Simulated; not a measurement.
# S8Ga6, r2SCAN: a self-consistent calculation at fixed positions

Program: an electronic-structure code (development build), plane waves with its own PAW datasets. The cell is a known structure type with other elements put in, then strained and with its atoms displaced. It was generated, and needn't be a real material.

## Input

Lengths are in Å, energies in eV and positions fractional. Keys for the starting density, mixing and convergence are left out.

```yaml
crystal:
  lattice:
    - [-3.855362, 3.83937, 3.85603]
    - [3.854515, -3.831715, 3.847528]
    - [3.86658, 3.842933, -3.848375]
  atoms:
    - { symbol: S, position: [0.169005, 0.206395, 0.169045] }
    - { symbol: S, position: [0.806544, 0.494055, 0.993211] }
    - { symbol: S, position: [0.497874, 0.967882, 0.330777] }
    - { symbol: S, position: [0.995998, 0.8304, 0.528755] }
    - { symbol: S, position: [0.312465, 0.494831, 0.986775] }
    - { symbol: S, position: [0.652009, 0.643876, 0.662071] }
    - { symbol: S, position: [0.98157, 0.305348, 0.454419] }
    - { symbol: S, position: [0.528535, 0.019361, 0.847656] }
    - { symbol: Ga, position: [0.237399, 0.614266, 0.350019] }
    - { symbol: Ga, position: [0.356437, 0.224417, 0.623467] }
    - { symbol: Ga, position: [0.728171, 0.860882, 0.104721] }
    - { symbol: Ga, position: [0.117077, 0.729164, 0.913248] }
    - { symbol: Ga, position: [0.634847, 0.408171, 0.261811] }
    - { symbol: Ga, position: [0.8613, 0.089945, 0.727387] }
kpoints:
  mp_grid: { grid: [4, 4, 4], shift: [0.5, 0.0, 0.5] }
magnetization:
  spin_polarized: false
scf:
  occupations: { method: fermi_dirac }
  lower_state_search: "off"
hamiltonian:
  pseudopotentials: { kind: paw }
  xc: r2scan
basis:
  ecutwfc: 500
```

## Result

- Free energy: -29987.4985 eV per cell, -2141.9642 eV per atom (its zero depends on the PAW datasets)
- Energy extrapolated to zero smearing: -29987.4170 eV per cell
- Valence electrons: 126
- k-points at the start of the run: 32
- Spin: not polarised

Electrons near each atom are the smooth valence density's integral over a sphere (radii in Å: S 1.32, Ga 1.40). The spheres may overlap, only waves up to 11 Å⁻¹ are summed, and the values aren't ionic charges.

| Atom | Electrons |
|---|---|
| S 1 | 5.35 |
| S 2 | 5.41 |
| S 3 | 5.39 |
| S 4 | 5.38 |
| S 5 | 5.44 |
| S 6 | 5.38 |
| S 7 | 5.32 |
| S 8 | 5.36 |
| Ga 9 | 11.96 |
| Ga 10 | 11.82 |
| Ga 11 | 11.90 |
| Ga 12 | 11.90 |
| Ga 13 | 11.87 |
| Ga 14 | 11.91 |

Long-wave Fourier components of the smooth valence density, as its integral over the cell times exp(-iG·r), in electrons:

| h k l | d, Å | Re | Im |
|---|---|---|---|
| 1 0 -1 | 5.454 | 2.36 | -0.36 |
| 0 0 1 | 5.454 | 1.90 | -2.60 |
| 0 1 0 | 5.453 | -1.91 | 2.87 |
| 1 0 0 | 5.445 | -0.06 | 1.82 |
| 1 -1 0 | 5.438 | 2.05 | 2.72 |
| 0 1 -1 | 5.434 | -5.30 | -2.03 |
| 1 -1 -1 | 3.861 | -4.51 | -2.35 |
| 1 1 -1 | 3.852 | 3.25 | 5.38 |
| 1 -1 1 | 3.841 | -1.20 | 4.42 |
| 0 1 1 | 3.152 | 7.71 | 30.2 |
| 1 0 -2 | 3.151 | -6.20 | -17.8 |
| 1 1 0 | 3.148 | 5.06 | 20.0 |
| 2 -1 -1 | 3.147 | -11.6 | 18.5 |
| 2 0 -1 | 3.146 | 12.7 | -24.3 |

This state isn't known to be the ground state.
